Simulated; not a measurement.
# Cl2Ag5S4PCd, PBE: a self-consistent calculation at fixed positions

Program: an electronic-structure code (development build), plane waves with its own PAW datasets. The cell is a crystal's, with a point defect. It was generated, and needn't be a real material.

## Input

Lengths are in Å, energies in eV and positions fractional. Keys for the starting density, mixing and convergence are left out.

```yaml
crystal:
  lattice:
    - [-7.48838, 0.00721, 0.006994]
    - [-0.005907, -0.007531, 6.330461]
    - [-0.008375, 5.60718, 3.158526]
  atoms:
    - { symbol: Cl, position: [0.479117, 0.264239, 0.633771] }
    - { symbol: Cl, position: [0.481962, 0.935566, 0.314355] }
    - { symbol: Ag, position: [0.785029, 0.699835, 0.384566] }
    - { symbol: Ag, position: [0.240158, 0.059475, 0.606185] }
    - { symbol: Ag, position: [0.195644, 0.686174, 0.370757] }
    - { symbol: Ag, position: [0.766905, 0.075454, 0.573043] }
    - { symbol: S, position: [0.98113, 0.132591, 0.30682] }
    - { symbol: S, position: [0.01841, 0.431282, 0.690811] }
    - { symbol: Ag, position: [0.492856, 0.403099, 0.987878] }
    - { symbol: S, position: [0.764942, 0.615024, 0.004549] }
    - { symbol: S, position: [0.227592, 0.631913, 0.011897] }
    - { symbol: P, position: [0.976061, 0.403988, 0.031204] }
    - { symbol: Cd, position: [0.801369, 0.112156, 0.00732] }
kpoints:
  mp_grid: { grid: [3, 3, 3], shift: [0.0, 0.0, 0.0] }
magnetization:
  spin_polarized: false
scf:
  occupations: { method: fermi_dirac }
  lower_state_search: "off"
hamiltonian:
  pseudopotentials: { kind: paw }
  xc: pbe
basis:
  ecutwfc: 420
```

## Result

- Free energy: -52727.9000 eV per cell, -4055.9923 eV per atom (its zero depends on the PAW datasets)
- Energy extrapolated to zero smearing: -52727.8713 eV per cell
- Valence electrons: 158
- k-points at the start of the run: 14
- Spin: not polarised

Electrons near each atom are the smooth valence density's integral over a sphere (radii in Å: Cl 1.28, Ag 1.40, S 1.32, P 1.39, Cd 1.40). The spheres may overlap, only waves up to 11 Å⁻¹ are summed, and the values aren't ionic charges.

| Atom | Electrons |
|---|---|
| Cl 1 | 6.30 |
| Cl 2 | 6.22 |
| Ag 3 | 18.04 |
| Ag 4 | 18.06 |
| Ag 5 | 18.09 |
| Ag 6 | 18.09 |
| S 7 | 6.10 |
| S 8 | 5.54 |
| Ag 9 | 18.01 |
| S 10 | 5.48 |
| S 11 | 5.31 |
| P 12 | 6.06 |
| Cd 13 | 19.07 |

Long-wave Fourier components of the smooth valence density, as its integral over the cell times exp(-iG·r), in electrons:

| h k l | d, Å | Re | Im |
|---|---|---|---|
| 1 0 0 | 7.488 | 4.25 | 16.4 |
| 0 0 1 | 5.611 | -14.3 | -7.19 |
| 0 1 0 | 5.519 | 12.2 | -7.69 |
| 0 1 1 | 5.508 | 5.56 | -10.7 |
| 1 0 1 | 4.494 | -8.49 | 7.27 |
| 1 0 -1 | 4.486 | -16.0 | 19.0 |
| 1 1 0 | 4.444 | 18.0 | 22.1 |
| 1 1 1 | 4.442 | 27.9 | 9.89 |
| 1 -1 0 | 4.441 | -2.77 | 2.54 |
| 1 -1 -1 | 4.432 | -0.10 | 5.56 |
| 2 0 0 | 3.744 | -39.4 | 11.5 |
| 0 1 -1 | 3.224 | -46.7 | -29.9 |
| 0 1 2 | 3.217 | -35.9 | -41.8 |
| 0 2 1 | 3.165 | 2.40 | 42.1 |

This state isn't known to be the ground state.
